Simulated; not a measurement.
# Tb2Sn12Mn12, r2SCAN: a self-consistent calculation at fixed positions

Program: an electronic-structure code (development build), plane waves with its own PAW datasets. The cell is strained, with displaced atoms. It was generated, and needn't be a real material.

## Input

Lengths are in Å, energies in eV and positions fractional. Keys for the starting density, mixing and convergence are left out.

```yaml
crystal:
  lattice:
    - [8.052353, 4.675914, 0.129461]
    - [-2.746965, 4.784769, 0.017516]
    - [0.091327, 0.085729, 9.343742]
  atoms:
    - { symbol: Tb, position: [0.008579, 0.037517, 0.011644], spin: 6.0 }
    - { symbol: Tb, position: [0.525281, 0.47564, 0.003996], spin: 6.0 }
    - { symbol: Sn, position: [0.195717, 0.528, 0.503421] }
    - { symbol: Sn, position: [0.649464, 0.968224, 0.514638] }
    - { symbol: Sn, position: [0.345244, 0.006535, 0.482978] }
    - { symbol: Sn, position: [0.839845, 0.534096, 0.516885] }
    - { symbol: Sn, position: [0.160801, 0.516964, 0.991217] }
    - { symbol: Sn, position: [0.657903, 0.98221, 0.988338] }
    - { symbol: Sn, position: [0.362769, 0.028456, 0.971239] }
    - { symbol: Sn, position: [0.82996, 0.531815, 0.988474] }
    - { symbol: Sn, position: [0.992067, 0.995503, 0.630997] }
    - { symbol: Sn, position: [0.480617, 0.509531, 0.670617] }
    - { symbol: Sn, position: [0.05543, 0.01449, 0.350256] }
    - { symbol: Sn, position: [0.524998, 0.513397, 0.338202] }
    - { symbol: Mn, position: [0.260285, 0.763692, 0.756115], spin: 4.5 }
    - { symbol: Mn, position: [0.757827, 0.270859, 0.741842], spin: 4.5 }
    - { symbol: Mn, position: [0.248539, 0.182598, 0.733132], spin: 4.5 }
    - { symbol: Mn, position: [0.729329, 0.757045, 0.727328], spin: 4.5 }
    - { symbol: Mn, position: [0.008873, 0.476925, 0.734247], spin: 4.5 }
    - { symbol: Mn, position: [0.470729, 0.997619, 0.762819], spin: 4.5 }
    - { symbol: Mn, position: [0.96324, 0.535709, 0.244416], spin: 4.5 }
    - { symbol: Mn, position: [0.522334, 0.999183, 0.250851], spin: 4.5 }
    - { symbol: Mn, position: [0.243888, 0.282402, 0.250232], spin: 4.5 }
    - { symbol: Mn, position: [0.74545, 0.784624, 0.221413], spin: 4.5 }
    - { symbol: Mn, position: [0.241435, 0.759736, 0.239362], spin: 4.5 }
    - { symbol: Mn, position: [0.755018, 0.283032, 0.266481], spin: 4.5 }
kpoints:
  mp_grid: { grid: [2, 3, 2], shift: [0.5, 0.0, 0.5] }
magnetization:
  spin_polarized: true
scf:
  occupations: { method: fermi_dirac }
hamiltonian:
  pseudopotentials: { kind: paw }
  xc: r2scan
basis:
  ecutwfc: 500
```

## Result

- Free energy: -139222.4405 eV per cell, -5354.7093 eV per atom (its zero depends on the PAW datasets)
- Energy extrapolated to zero smearing: -139222.1460 eV per cell
- Valence electrons: 386
- k-points at the start of the run: 6
- Spin: collinear

Electrons near each atom are the smooth valence density's integral over a sphere (radii in Å: Tb 1.40, Sn 1.40, Mn 1.40). The spheres may overlap, only waves up to 11 Å⁻¹ are summed, and the values aren't ionic charges. The spin moments are the program's own, from other spheres that don't overlap.

| Atom | Electrons | Spin moment, μB |
|---|---|---|
| Tb 1 | 16.72 | -6.25 |
| Tb 2 | 16.86 | -6.18 |
| Sn 3 | 12.37 | -0.10 |
| Sn 4 | 12.45 | -0.08 |
| Sn 5 | 12.44 | -0.10 |
| Sn 6 | 12.48 | -0.10 |
| Sn 7 | 12.42 | -0.11 |
| Sn 8 | 12.58 | -0.07 |
| Sn 9 | 12.73 | -0.04 |
| Sn 10 | 12.51 | -0.10 |
| Sn 11 | 12.38 | -0.09 |
| Sn 12 | 12.41 | -0.08 |
| Sn 13 | 12.58 | -0.07 |
| Sn 14 | 12.41 | -0.08 |
| Mn 15 | 14.71 | 2.64 |
| Mn 16 | 14.32 | 3.49 |
| Mn 17 | 14.69 | 2.79 |
| Mn 18 | 14.60 | 3.09 |
| Mn 19 | 14.36 | 3.43 |
| Mn 20 | 15.06 | 2.29 |
| Mn 21 | 14.38 | 3.45 |
| Mn 22 | 14.46 | 3.23 |
| Mn 23 | 14.36 | 3.44 |
| Mn 24 | 14.56 | 3.22 |
| Mn 25 | 14.39 | 3.39 |
| Mn 26 | 14.35 | 3.50 |

Long-wave Fourier components of the smooth valence density, as its integral over the cell times exp(-iG·r), in electrons:

| h k l | d, Å | Re | Im |
|---|---|---|---|
| 0 0 1 | 9.341 | 4.18 | 4.13 |
| 1 0 0 | 9.309 | -7.12 | 0.15 |
| 1 0 1 | 6.684 | 2.04 | 0.20 |
| 1 0 -1 | 6.507 | -8.62 | 9.36 |
| 0 1 0 | 5.517 | 4.24 | 6.69 |
| 0 1 1 | 4.763 | 0.47 | 0.55 |
| 1 1 0 | 4.756 | -29.4 | -17.0 |
| 0 1 -1 | 4.738 | -3.22 | -9.11 |
| 1 -1 0 | 4.736 | -18.5 | -10.1 |
| 0 0 2 | 4.670 | -50.0 | -8.41 |
| 2 0 0 | 4.654 | -20.6 | -7.64 |
| 1 1 1 | 4.271 | 11.5 | -1.66 |
| 1 -1 1 | 4.239 | 1.28 | -7.51 |
| 1 0 2 | 4.220 | 13.8 | -8.83 |

This state isn't known to be the ground state. An open f shell has many self-consistent states, and a run often ends in a higher one.
